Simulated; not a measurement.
# Mn2Sn2Ir2, r2SCAN: a self-consistent calculation at fixed positions

Program: an electronic-structure code (development build), plane waves with its own PAW datasets. The cell is strained, with displaced atoms. It was generated, and needn't be a real material.

## Input

Lengths are in Å, energies in eV and positions fractional. Keys for the starting density, mixing and convergence are left out.

```yaml
crystal:
  lattice:
    - [-3.04638, 6.030957, 2.981595]
    - [3.046481, -0.030831, 3.043359]
    - [3.030489, 3.014952, -0.014839]
  atoms:
    - { symbol: Mn, position: [0.9953, 0.028944, 0.995567] }
    - { symbol: Mn, position: [0.501202, 0.523777, 0.982414] }
    - { symbol: Sn, position: [0.125314, 0.390301, 0.271649] }
    - { symbol: Sn, position: [0.625068, 0.893974, 0.210069] }
    - { symbol: Ir, position: [0.250039, 0.686412, 0.53088] }
    - { symbol: Ir, position: [0.756566, 0.256195, 0.520538] }
kpoints:
  mp_grid: { grid: [3, 5, 5], shift: [0.0, 0.0, 0.5] }
magnetization:
  spin_polarized: false
scf:
  occupations: { method: fermi_dirac, width: 0.0111 }
  lower_state_search: "off"
hamiltonian:
  pseudopotentials: { kind: paw }
  xc: r2scan
basis:
  ecutwfc: 500
```

## Result

- Free energy: -43776.0675 eV per cell, -7296.0112 eV per atom (its zero depends on the PAW datasets)
- Energy extrapolated to zero smearing: -43776.0642 eV per cell
- Valence electrons: 92
- k-points at the start of the run: 38
- Spin: not polarised

Electrons near each atom are the smooth valence density's integral over a sphere (radii in Å: Mn 1.40, Sn 1.40, Ir 1.40). The spheres may overlap, only waves up to 11 Å⁻¹ are summed, and the values aren't ionic charges.

| Atom | Electrons |
|---|---|
| Mn 1 | 14.39 |
| Mn 2 | 14.37 |
| Sn 3 | 12.82 |
| Sn 4 | 12.76 |
| Ir 5 | 16.06 |
| Ir 6 | 16.03 |

Long-wave Fourier components of the smooth valence density, as the integral over the cell of the density times exp(-iG·r), in electrons:

| h k l | d, Å | Re | Im |
|---|---|---|---|
| 1 0 0 | 6.967 | 0.61 | 0.49 |
| 0 1 0 | 3.682 | -5.00 | -1.49 |
| 0 1 1 | 3.657 | 6.86 | 1.07 |
| 1 0 1 | 3.657 | -2.46 | 1.88 |
| 1 -1 0 | 3.531 | -1.66 | 26.9 |
| 0 0 1 | 3.506 | 1.05 | -12.7 |
| 1 1 1 | 3.484 | 1.15 | 16.0 |
| 2 0 0 | 3.484 | -0.20 | -16.8 |
| 1 -1 -1 | 3.038 | 24.4 | 0.65 |
| 1 1 0 | 3.035 | 23.6 | 1.72 |
| 2 0 1 | 3.023 | 24.3 | -3.06 |
| 2 -1 0 | 2.797 | 3.17 | 0.20 |
| 1 0 -1 | 2.784 | -2.84 | 3.22 |
| 2 1 1 | 2.760 | -2.37 | -2.37 |

This state isn't known to be the ground state. Spin polarisation was switched off, and a magnetic state may lie much lower.
